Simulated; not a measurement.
# Y2Ru4Ag2, PBEsol: a self-consistent calculation at fixed positions

Program: an electronic-structure code (development build), plane waves with its own PAW datasets. The cell is a known structure type with other elements put in, at an estimated volume. It was generated, and needn't be a real material.

## Input

Lengths are in Å, energies in eV and positions fractional. Keys for the starting density, mixing and convergence are left out.

```yaml
crystal:
  lattice:
    - [3.786726, 0.0, 0.0]
    - [0.0, 3.786726, 0.0]
    - [0.0, 0.0, 9.623621]
  atoms:
    - { symbol: "Y", position: [0.25, 0.25, 0.23757] }
    - { symbol: "Y", position: [0.75, 0.75, 0.76243] }
    - { symbol: Ru, position: [0.75, 0.25, 0.0] }
    - { symbol: Ru, position: [0.25, 0.75, 0.0] }
    - { symbol: Ru, position: [0.75, 0.75, 0.33914] }
    - { symbol: Ru, position: [0.25, 0.25, 0.66086] }
    - { symbol: Ag, position: [0.75, 0.25, 0.5] }
    - { symbol: Ag, position: [0.25, 0.75, 0.5] }
kpoints:
  mp_grid: { grid: [5, 5, 2], shift: [0.0, 0.0, 0.0] }
magnetization:
  spin_polarized: false
scf:
  occupations: { method: gaussian, width: 0.0136 }
  lower_state_search: "off"
hamiltonian:
  pseudopotentials: { kind: paw }
  xc: pbesol
basis:
  ecutwfc: 420
```

## Result

- Free energy: -45894.1391 eV per cell, -5736.7674 eV per atom (its zero depends on the PAW datasets)
- Energy extrapolated to zero smearing: -45894.1384 eV per cell
- Valence electrons: 124
- k-points at the start of the run: 12
- Spin: not polarised

Electrons near each atom are the smooth valence density's integral over a sphere (radii in Å: Y 1.40, Ru 1.40, Ag 1.40). The spheres may overlap, only waves up to 11 Å⁻¹ are summed, and the values aren't ionic charges.

| Atom | Electrons |
|---|---|
| Y 1 | 9.13 |
| Y 2 | 9.13 |
| Ru 3 | 15.02 |
| Ru 4 | 15.02 |
| Ru 5 | 15.52 |
| Ru 6 | 15.52 |
| Ag 7 | 18.83 |
| Ag 8 | 18.83 |

Long-wave Fourier components of the smooth valence density, as its integral over the cell times exp(-iG·r), in electrons:

| h k l | d, Å | Re | Im |
|---|---|---|---|
| 0 0 1 | 9.624 | -20.5 | 0.00 |
| 0 0 2 | 4.812 | 30.8 | 0.00 |
| 0 1 1 | 3.524 | 6.26 | 0.00 |
| 0 1 -1 | 3.524 | -6.26 | 0.00 |
| 1 0 1 | 3.524 | 6.26 | 0.00 |
| 1 0 -1 | 3.524 | -6.26 | 0.00 |
| 0 0 3 | 3.208 | 11.8 | 0.00 |
| 0 1 2 | 2.976 | -19.0 | 0.00 |
| 0 1 -2 | 2.976 | 19.0 | 0.00 |
| 1 0 2 | 2.976 | -19.0 | 0.00 |
| 1 0 -2 | 2.976 | 19.0 | 0.00 |
| 1 1 0 | 2.678 | 13.8 | 0.00 |
| 1 -1 0 | 2.678 | -13.8 | 0.00 |
| 1 1 1 | 2.580 | 2.37 | 0.00 |

This state isn't known to be the ground state.
